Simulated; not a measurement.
# Sc2Al2Ga2C2, HSE06: a self-consistent calculation at fixed positions

Program: an electronic-structure code (development build), plane waves with its own PAW datasets. The cell is a known structure type with other elements put in, then strained and with its atoms displaced. It was generated, and needn't be a real material.

## Input

Lengths are in Å, energies in eV and positions fractional. Keys for the starting density, mixing and convergence are left out.

```yaml
crystal:
  lattice:
    - [1.782681, 3.065947, -0.152586]
    - [-1.799954, 3.075919, -0.073787]
    - [-0.236901, -2.449761, 10.858311]
  atoms:
    - { symbol: Sc, position: [0.992014, 0.014037, 0.00517] }
    - { symbol: Sc, position: [0.508624, 0.491713, 0.500761] }
    - { symbol: Al, position: [0.742293, 0.727074, 0.219756] }
    - { symbol: Al, position: [0.294751, 0.265359, 0.793371] }
    - { symbol: Ga, position: [0.189507, 0.189578, 0.600693] }
    - { symbol: Ga, position: [0.799565, 0.79891, 0.401972] }
    - { symbol: C, position: [0.594852, 0.633677, 0.855884] }
    - { symbol: C, position: [0.412736, 0.365232, 0.137347] }
kpoints:
  mp_grid: { grid: [4, 4, 1], shift: [0, 0, 0] }
magnetization:
  spin_polarized: false
scf:
  occupations: { method: fermi_dirac }
hamiltonian:
  pseudopotentials: { kind: paw }
  xc: hse06
basis:
  ecutwfc: 420
```

## Result

The hybrid ran on the mesh above. Its free energy and density were then corrected to a 6×6×2 mesh, by adding the change that a PBE run showed between the two meshes.

- Free energy: -13408.6094 eV per cell, -1676.0762 eV per atom (its zero depends on the PAW datasets)
- Valence electrons: 62
- k-points at the start of the run: 10
- Spin: not polarised

Electrons near each atom are the smooth valence density's integral over a sphere (radii in Å: Sc 1.40, Al 1.40, Ga 1.40, C 1.06). The spheres may overlap, only waves up to 11 Å⁻¹ are summed, and the values aren't ionic charges.

| Atom | Electrons |
|---|---|
| Sc 1 | 9.42 |
| Sc 2 | 10.56 |
| Al 3 | 2.64 |
| Al 4 | 2.65 |
| Ga 5 | 12.78 |
| Ga 6 | 12.87 |
| C 7 | 3.65 |
| C 8 | 3.63 |

Long-wave Fourier components of the smooth valence density, as its integral over the cell times exp(-iG·r), in electrons:

| h k l | d, Å | Re | Im |
|---|---|---|---|
| 0 0 1 | 10.753 | -14.3 | -0.06 |
| 0 0 2 | 5.376 | 20.6 | -0.56 |
| 0 0 3 | 3.584 | -0.53 | -0.97 |
| 0 1 0 | 3.088 | 2.63 | -0.68 |
| 1 1 -1 | 3.072 | 1.30 | 0.44 |
| 1 0 -1 | 3.069 | -4.14 | -0.34 |
| 0 1 -1 | 3.046 | -2.71 | -0.74 |
| 1 0 0 | 3.045 | 1.84 | 1.01 |
| 1 1 0 | 2.970 | -1.67 | -1.17 |
| 1 1 -2 | 2.938 | 14.9 | 1.08 |
| 0 1 1 | 2.897 | 13.2 | -0.45 |
| 1 0 -2 | 2.866 | 20.6 | 1.68 |
| 1 0 1 | 2.807 | 13.0 | -0.23 |
| 0 1 -2 | 2.794 | 21.1 | 0.24 |

This state isn't known to be the ground state.
